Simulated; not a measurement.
# Br3Y3In3, r2SCAN: a self-consistent calculation at fixed positions

Program: an electronic-structure code (development build), plane waves with its own PAW datasets. The cell is a known structure type with other elements put in, then strained and with its atoms displaced. It was generated, and needn't be a real material.

## Input

Lengths are in Å, energies in eV and positions fractional. Keys for the starting density, mixing and convergence are left out.

```yaml
crystal:
  lattice:
    - [4.084923, 7.015642, -0.011734]
    - [-4.070306, 7.007203, -0.024312]
    - [0.00639, -0.010572, 4.134081]
  atoms:
    - { symbol: Br, position: [0.305364, 0.326358, 0.973887] }
    - { symbol: Br, position: [0.642978, 0.670388, 0.061654] }
    - { symbol: "Y", position: [0.594319, 0.380432, 0.470288] }
    - { symbol: "Y", position: [0.413229, 0.986345, 0.536055] }
    - { symbol: "Y", position: [0.065595, 0.491373, 0.477037] }
    - { symbol: Br, position: [0.982535, 0.000837, 0.514349] }
    - { symbol: In, position: [0.220628, 0.729979, 0.000464] }
    - { symbol: In, position: [0.758307, 0.978303, 0.100343] }
    - { symbol: In, position: [0.043959, 0.183319, 0.010499] }
kpoints:
  mp_grid: { grid: [3, 3, 4], shift: [0.5, 0.5, 0.5] }
magnetization:
  spin_polarized: false
scf:
  occupations: { method: fermi_dirac }
  lower_state_search: "off"
hamiltonian:
  pseudopotentials: { kind: paw }
  xc: r2scan
basis:
  ecutwfc: 500
```

## Result

- Free energy: -36795.6641 eV per cell, -4088.4071 eV per atom (its zero depends on the PAW datasets)
- Energy extrapolated to zero smearing: -36795.5835 eV per cell
- Valence electrons: 93
- k-points at the start of the run: 18
- Spin: not polarised

Electrons near each atom are the smooth valence density's integral over a sphere (radii in Å: Br 1.40, Y 1.40, In 1.40). The spheres may overlap, only waves up to 11 Å⁻¹ are summed, and the values aren't ionic charges.

| Atom | Electrons |
|---|---|
| Br 1 | 6.31 |
| Br 2 | 6.13 |
| Y 3 | 8.72 |
| Y 4 | 8.78 |
| Y 5 | 8.89 |
| Br 6 | 6.32 |
| In 7 | 11.45 |
| In 8 | 11.51 |
| In 9 | 11.57 |

Long-wave Fourier components of the smooth valence density, as its integral over the cell times exp(-iG·r), in electrons:

| h k l | d, Å | Re | Im |
|---|---|---|---|
| 1 0 0 | 7.056 | 6.96 | -6.67 |
| 0 1 0 | 7.043 | 8.33 | -3.71 |
| 1 1 0 | 7.011 | 4.26 | 2.40 |
| 0 0 1 | 4.134 | 10.1 | -7.61 |
| 1 -1 0 | 4.078 | 0.14 | 11.3 |
| 2 1 0 | 4.059 | -2.76 | -0.19 |
| 1 2 0 | 4.052 | -4.51 | 2.75 |
| 0 1 -1 | 3.574 | 5.79 | 6.92 |
| 1 1 -1 | 3.569 | 2.05 | 1.11 |
| 1 0 1 | 3.567 | 15.4 | -3.48 |
| 1 0 -1 | 3.567 | 0.16 | -1.77 |
| 0 1 1 | 3.557 | 7.82 | 4.12 |
| 1 1 1 | 3.553 | 10.2 | -0.07 |
| 2 0 0 | 3.528 | -0.22 | -12.1 |

This state isn't known to be the ground state.
